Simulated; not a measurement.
# Ba2CaTeO5S, PBE0: a self-consistent calculation at fixed positions

Program: an electronic-structure code (development build), plane waves with its own PAW datasets. The cell is a crystal's, with a point defect. It was generated, and needn't be a real material.

## Input

Lengths are in Å, energies in eV and positions fractional. Keys for the starting density, mixing and convergence are left out.

```yaml
crystal:
  lattice:
    - [-1.2e-05, 4.33866, 4.340226]
    - [4.35033, 0.005658, 4.334555]
    - [4.368083, 4.350742, -0.012095]
  atoms:
    - { symbol: Ba, position: [0.238676, 0.244133, 0.249202] }
    - { symbol: Ba, position: [0.695005, 0.783678, 0.779936] }
    - { symbol: Ca, position: [0.0059, 0.989711, 0.013097] }
    - { symbol: Te, position: [0.502147, 0.487031, 0.488194] }
    - { symbol: O, position: [0.744657, 0.267374, 0.27873] }
    - { symbol: O, position: [0.262928, 0.688031, 0.291351] }
    - { symbol: O, position: [0.257766, 0.755236, 0.722899] }
    - { symbol: S, position: [0.735473, 0.273874, 0.740957] }
    - { symbol: O, position: [0.230665, 0.227547, 0.770895] }
    - { symbol: O, position: [0.727152, 0.755959, 0.243327] }
kpoints:
  mp_grid: { grid: [2, 2, 2], shift: [0, 0, 0] }
magnetization:
  spin_polarized: false
scf:
  occupations: { method: fermi_dirac }
hamiltonian:
  pseudopotentials: { kind: paw }
  xc: pbe0
basis:
  ecutwfc: 420
```

## Result

The hybrid ran on the mesh above. Its free energy and density were then corrected to a 4×4×4 mesh, by adding the change that a PBE run showed between the two meshes.

- Free energy: -24452.8401 eV per cell, -2445.2840 eV per atom (its zero depends on the PAW datasets)
- Valence electrons: 82
- k-points at the start of the run: 8
- Spin: not polarised

Electrons near each atom are the smooth valence density's integral over a sphere (radii in Å: Ba 1.40, Ca 1.40, Te 1.40, O 0.95, S 1.32). The spheres may overlap, only waves up to 11 Å⁻¹ are summed, and the values aren't ionic charges.

| Atom | Electrons |
|---|---|
| Ba 1 | 7.33 |
| Ba 2 | 7.35 |
| Ca 3 | 8.97 |
| Te 4 | 14.79 |
| O 5 | 5.77 |
| O 6 | 5.74 |
| O 7 | 5.61 |
| S 8 | 5.84 |
| O 9 | 5.65 |
| O 10 | 5.64 |

Long-wave Fourier components of the smooth valence density, as its integral over the cell times exp(-iG·r), in electrons:

| h k l | d, Å | Re | Im |
|---|---|---|---|
| 0 0 1 | 5.037 | -6.16 | -2.37 |
| 1 0 0 | 5.018 | -7.92 | -1.50 |
| 1 1 1 | 5.018 | -7.44 | -2.91 |
| 0 1 0 | 5.010 | -5.33 | 0.09 |
| 0 1 1 | 4.359 | 17.6 | 4.86 |
| 1 1 0 | 4.343 | 16.9 | -1.83 |
| 1 0 1 | 4.342 | 19.8 | 0.49 |
| 1 0 -1 | 3.083 | 10.9 | 0.83 |
| 1 1 2 | 3.083 | 15.0 | 3.14 |
| 0 1 -1 | 3.073 | 15.7 | -2.73 |
| 1 2 1 | 3.071 | 10.7 | 2.92 |
| 1 -1 0 | 3.070 | 14.7 | 2.07 |
| 2 1 1 | 3.068 | 14.6 | -1.17 |
| 0 1 2 | 2.633 | -1.15 | -4.22 |

This state isn't known to be the ground state.
